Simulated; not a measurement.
# Si2Pt2Th, r2SCAN: a self-consistent calculation at fixed positions

Program: an electronic-structure code (development build), plane waves with its own PAW datasets. The cell is strained, with displaced atoms. It was generated, and needn't be a real material.

## Input

Lengths are in Å, energies in eV and positions fractional. Keys for the starting density, mixing and convergence are left out.

```yaml
crystal:
  lattice:
    - [-0.010352, 4.237226, -0.010294]
    - [4.23836, -0.010352, -0.007301]
    - [2.122398, 2.125273, -4.894727]
  atoms:
    - { symbol: Si, position: [0.334625, 0.349904, 0.272865] }
    - { symbol: Si, position: [0.631842, 0.61544, 0.755399] }
    - { symbol: Pt, position: [0.782233, 0.254326, 0.482337] }
    - { symbol: Pt, position: [0.243385, 0.777756, 0.512479] }
    - { symbol: Th, position: [0.020378, 0.994684, 0.999708] }
kpoints:
  mp_grid: { grid: [5, 5, 4], shift: [0.0, 0.0, 0.0] }
magnetization:
  spin_polarized: false
scf:
  occupations: { method: fermi_dirac, width: 0.0575 }
  lower_state_search: "off"
hamiltonian:
  pseudopotentials: { kind: paw }
  xc: r2scan
basis:
  ecutwfc: 500
```

## Result

- Free energy: -39600.8765 eV per cell, -7920.1753 eV per atom (its zero depends on the PAW datasets)
- Energy extrapolated to zero smearing: -39600.8669 eV per cell
- Valence electrons: 56
- k-points at the start of the run: 51
- Spin: not polarised

Electrons near each atom are the smooth valence density's integral over a sphere (radii in Å: Si 1.40, Pt 1.40, Th 1.40). The spheres may overlap, only waves up to 11 Å⁻¹ are summed, and the values aren't ionic charges.

| Atom | Electrons |
|---|---|
| Si 1 | 4.26 |
| Si 2 | 3.80 |
| Pt 3 | 17.45 |
| Pt 4 | 17.43 |
| Th 5 | 8.51 |

Long-wave Fourier components of the smooth valence density, as its integral over the cell times exp(-iG·r), in electrons:

| h k l | d, Å | Re | Im |
|---|---|---|---|
| 0 0 1 | 4.886 | -22.1 | -0.46 |
| 1 0 1 | 3.894 | 2.13 | -0.77 |
| 0 1 1 | 3.893 | -1.28 | 0.53 |
| 0 1 0 | 3.883 | 5.23 | -0.28 |
| 1 0 0 | 3.881 | 6.77 | -1.26 |
| 1 -1 0 | 3.004 | -15.6 | -1.06 |
| 1 1 1 | 2.989 | -15.7 | 3.58 |
| 1 0 2 | 2.588 | 2.17 | -0.33 |
| 0 1 2 | 2.587 | 8.40 | -0.30 |
| 0 1 -1 | 2.578 | 3.95 | 0.22 |
| 1 0 -1 | 2.576 | -0.45 | 0.27 |
| 1 -1 1 | 2.560 | 20.9 | 0.27 |
| 1 -1 -1 | 2.558 | 19.9 | -0.36 |
| 1 1 2 | 2.557 | 20.6 | -2.97 |

This state isn't known to be the ground state.
